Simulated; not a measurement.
# Nd2V2Si4, a composed functional: a self-consistent calculation at fixed positions

Program: an electronic-structure code (development build), plane waves with its own PAW datasets. The cell is a known structure type with other elements put in, at an estimated volume. It was generated, and needn't be a real material.

## Input

Lengths are in Å, energies in eV and positions fractional. Keys for the starting density, mixing and convergence are left out.

```yaml
crystal:
  lattice:
    - [4.09910473, 0.0, 0.0]
    - [2.04955236, -8.50423412, 0.0]
    - [0.0, 0.0, -4.02259906]
  atoms:
    - { symbol: Nd, position: [0.1043, 0.7914, 0.75] }
    - { symbol: Nd, position: [0.8957, 0.2086, 0.25] }
    - { symbol: V, position: [0.7502, 0.4996, 0.75] }
    - { symbol: V, position: [0.2498, 0.5004, 0.25] }
    - { symbol: Si, position: [0.464, 0.072, 0.75] }
    - { symbol: Si, position: [0.536, 0.928, 0.25] }
    - { symbol: Si, position: [0.319, 0.362, 0.75] }
    - { symbol: Si, position: [0.681, 0.638, 0.25] }
kpoints:
  mp_grid: { grid: [5, 2, 5], shift: [0.5, 0.0, 0.5] }
magnetization:
  spin_polarized: false
scf:
  occupations: { method: fermi_dirac }
  lower_state_search: standard
hamiltonian:
  pseudopotentials: { kind: paw }
  xc: { exchange: r2scan, correlation: pbesol }
basis:
  ecutwfc: 500
```

## Result

- Free energy: -23116.7987 eV per cell, -2889.5998 eV per atom (its zero depends on the PAW datasets)
- Energy extrapolated to zero smearing: -23116.4263 eV per cell
- Valence electrons: 70
- k-points at the start of the run: 18
- Spin: not polarised

Electrons near each atom are the smooth valence density's integral over a sphere (radii in Å: Nd 1.40, V 1.40, Si 1.40). The spheres may overlap, only waves up to 11 Å⁻¹ are summed, and the values aren't ionic charges.

| Atom | Electrons |
|---|---|
| Nd 1 | 11.58 |
| Nd 2 | 11.58 |
| V 3 | 12.62 |
| V 4 | 12.62 |
| Si 5 | 3.62 |
| Si 6 | 3.62 |
| Si 7 | 4.01 |
| Si 8 | 4.01 |

Long-wave Fourier components of the smooth valence density, as its integral over the cell times exp(-iG·r), in electrons:

| h k l | d, Å | Re | Im |
|---|---|---|---|
| 0 1 0 | 8.504 | -16.3 | 0.00 |
| 0 2 0 | 4.252 | 6.52 | 0.00 |
| 1 0 0 | 3.985 | 8.45 | 0.00 |
| 1 1 0 | 3.985 | 8.45 | 0.00 |
| 0 1 1 | 3.636 | -11.4 | 0.00 |
| 0 1 -1 | 3.636 | 11.4 | 0.00 |
| 1 2 0 | 3.322 | -5.09 | 0.00 |
| 1 -1 0 | 3.322 | -5.09 | 0.00 |
| 0 2 1 | 2.922 | -6.74 | 0.00 |
| 0 2 -1 | 2.922 | 6.74 | 0.00 |
| 0 3 0 | 2.835 | -22.3 | 0.00 |
| 1 0 1 | 2.831 | -6.52 | 0.00 |
| 1 0 -1 | 2.831 | 6.52 | 0.00 |
| 1 1 1 | 2.831 | 6.52 | 0.00 |

This state isn't known to be the ground state.
